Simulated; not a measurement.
# Br6Ti2, r2SCAN: a self-consistent calculation at fixed positions

Program: an electronic-structure code (development build), plane waves with its own PAW datasets. The cell is a slab in vacuum. It was generated, and needn't be a real material.

## Input

Lengths are in Å, energies in eV and positions fractional. Keys for the starting density, mixing and convergence are left out.

```yaml
crystal:
  lattice:
    - [6.528072, 0.0, 0.0]
    - [0.070255, -6.005634, 0.0]
    - [0.0, 0.0, 17.030546]
  atoms:
    - { symbol: Br, position: [0.092914, 0.25376, 0.16322] }
    - { symbol: Br, position: [0.896506, 0.739263, 0.264807] }
    - { symbol: Br, position: [0.597962, 0.246665, 0.272612] }
    - { symbol: Br, position: [0.440344, 0.754176, 0.162] }
    - { symbol: Br, position: [0.587355, 0.239795, 0.057658] }
    - { symbol: Br, position: [0.914387, 0.743127, 0.067388] }
    - { symbol: Ti, position: [0.744187, 0.994923, 0.159665] }
    - { symbol: Ti, position: [0.776622, 0.483796, 0.162978] }
kpoints:
  mp_grid: { grid: [3, 3, 1], shift: [0.5, 0.5, 0.0] }
magnetization:
  spin_polarized: false
scf:
  occupations: { method: fermi_dirac }
  lower_state_search: "off"
hamiltonian:
  pseudopotentials: { kind: paw }
  xc: r2scan
basis:
  ecutwfc: 500
```

## Result

- Free energy: -21776.8544 eV per cell, -2722.1068 eV per atom (its zero depends on the PAW datasets)
- Energy extrapolated to zero smearing: -21776.7645 eV per cell
- Valence electrons: 66
- k-points at the start of the run: 5
- Spin: not polarised

Electrons near each atom are the smooth valence density's integral over a sphere (radii in Å: Br 1.40, Ti 1.40). The spheres may overlap, only waves up to 11 Å⁻¹ are summed, and the values aren't ionic charges.

| Atom | Electrons |
|---|---|
| Br 1 | 6.12 |
| Br 2 | 6.18 |
| Br 3 | 6.11 |
| Br 4 | 6.15 |
| Br 5 | 6.14 |
| Br 6 | 6.23 |
| Ti 7 | 10.92 |
| Ti 8 | 10.93 |

Long-wave Fourier components of the smooth valence density, as its integral over the cell times exp(-iG·r), in electrons:

| h k l | d, Å | Re | Im |
|---|---|---|---|
| 0 0 1 | 17.030 | 30.5 | -50.3 |
| 0 0 2 | 8.515 | -18.8 | -36.9 |
| 1 0 0 | 6.528 | 0.66 | 28.2 |
| 1 0 1 | 6.095 | 22.2 | 11.8 |
| 1 0 -1 | 6.095 | -21.2 | 13.5 |
| 0 1 0 | 6.006 | -0.08 | -0.75 |
| 0 0 3 | 5.677 | -22.9 | -2.65 |
| 0 1 1 | 5.664 | 0.03 | 0.10 |
| 0 1 -1 | 5.664 | 0.66 | -0.47 |
| 1 0 2 | 5.181 | 14.7 | -9.96 |
| 1 0 -2 | 5.181 | -16.2 | -7.05 |
| 0 1 2 | 4.908 | 1.04 | -0.46 |
| 0 1 -2 | 4.908 | 0.29 | 0.16 |
| 1 1 0 | 4.446 | -3.13 | 7.10 |

This state isn't known to be the ground state.
